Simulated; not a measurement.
# Si2Zr2O8, RPBE: a self-consistent calculation at fixed positions

Program: an electronic-structure code (development build), plane waves with its own PAW datasets. The cell matches entry 9002562 of the Crystallography Open Database, at 0.992 times its volume per atom.

## Input

Lengths are in Å, energies in eV and positions fractional. Keys for the starting density, mixing and convergence are left out.

```yaml
crystal:
  lattice:
    - [-3.30765531, 3.30765531, 2.98506304]
    - [3.30765531, -3.30765531, 2.98506304]
    - [3.30765531, 3.30765531, -2.98506304]
  atoms:
    - { symbol: Si, position: [0.375, 0.625, 0.75] }
    - { symbol: Si, position: [0.625, 0.375, 0.25] }
    - { symbol: Zr, position: [0.875, 0.125, 0.75] }
    - { symbol: Zr, position: [0.125, 0.875, 0.25] }
    - { symbol: O, position: [0.2627, 0.1964, 0.0663] }
    - { symbol: O, position: [0.1964, 0.6301, 0.9337] }
    - { symbol: O, position: [0.6301, 0.1964, 0.4337] }
    - { symbol: O, position: [0.1964, 0.2627, 0.5663] }
    - { symbol: O, position: [0.7373, 0.8036, 0.9337] }
    - { symbol: O, position: [0.8036, 0.7373, 0.4337] }
    - { symbol: O, position: [0.3699, 0.8036, 0.5663] }
    - { symbol: O, position: [0.8036, 0.3699, 0.0663] }
kpoints:
  mp_grid: { grid: [4, 4, 4], shift: [0.5, 0.5, 0.5] }
magnetization:
  spin_polarized: false
scf:
  occupations: { method: fermi_dirac, width: 0.0441 }
  lower_state_search: "off"
hamiltonian:
  pseudopotentials: { kind: paw }
  xc: rpbe
basis:
  ecutwfc: 420
```

## Result

- Free energy: -14229.5903 eV per cell, -1185.7992 eV per atom (its zero depends on the PAW datasets)
- Energy extrapolated to zero smearing: -14229.5903 eV per cell
- Valence electrons: 80
- k-points at the start of the run: 11
- Spin: not polarised

Electrons near each atom are the smooth valence density's integral over a sphere (radii in Å: Si 1.40, Zr 1.40, O 0.95). The spheres may overlap, only waves up to 11 Å⁻¹ are summed, and the values aren't ionic charges.

| Atom | Electrons |
|---|---|
| Si 1 | 7.51 |
| Si 2 | 7.51 |
| Zr 3 | 10.15 |
| Zr 4 | 10.15 |
| O 5 | 5.91 |
| O 6 | 5.91 |
| O 7 | 5.91 |
| O 8 | 5.91 |
| O 9 | 5.91 |
| O 10 | 5.91 |
| O 11 | 5.91 |
| O 12 | 5.91 |

Long-wave Fourier components of the smooth valence density, as its integral over the cell times exp(-iG·r), in electrons:

| h k l | d, Å | Re | Im |
|---|---|---|---|
| 0 1 0 | 4.432 | 7.58 | 0.00 |
| 0 1 -1 | 4.432 | -7.58 | 0.00 |
| 1 0 0 | 4.432 | 7.58 | 0.00 |
| 1 0 -1 | 4.432 | 7.58 | 0.00 |
| 1 -1 1 | 3.308 | -21.4 | 0.00 |
| 1 -1 -1 | 3.308 | 21.4 | 0.00 |
| 0 1 1 | 2.651 | -3.86 | 0.00 |
| 0 1 -2 | 2.651 | 3.86 | 0.00 |
| 1 0 1 | 2.651 | 3.86 | 0.00 |
| 1 0 -2 | 2.651 | 3.86 | 0.00 |
| 1 -2 0 | 2.651 | 3.86 | 0.00 |
| 1 -2 1 | 2.651 | 3.86 | 0.00 |
| 2 -1 0 | 2.651 | 3.86 | 0.00 |
| 2 -1 -1 | 2.651 | -3.86 | 0.00 |

This state isn't known to be the ground state.
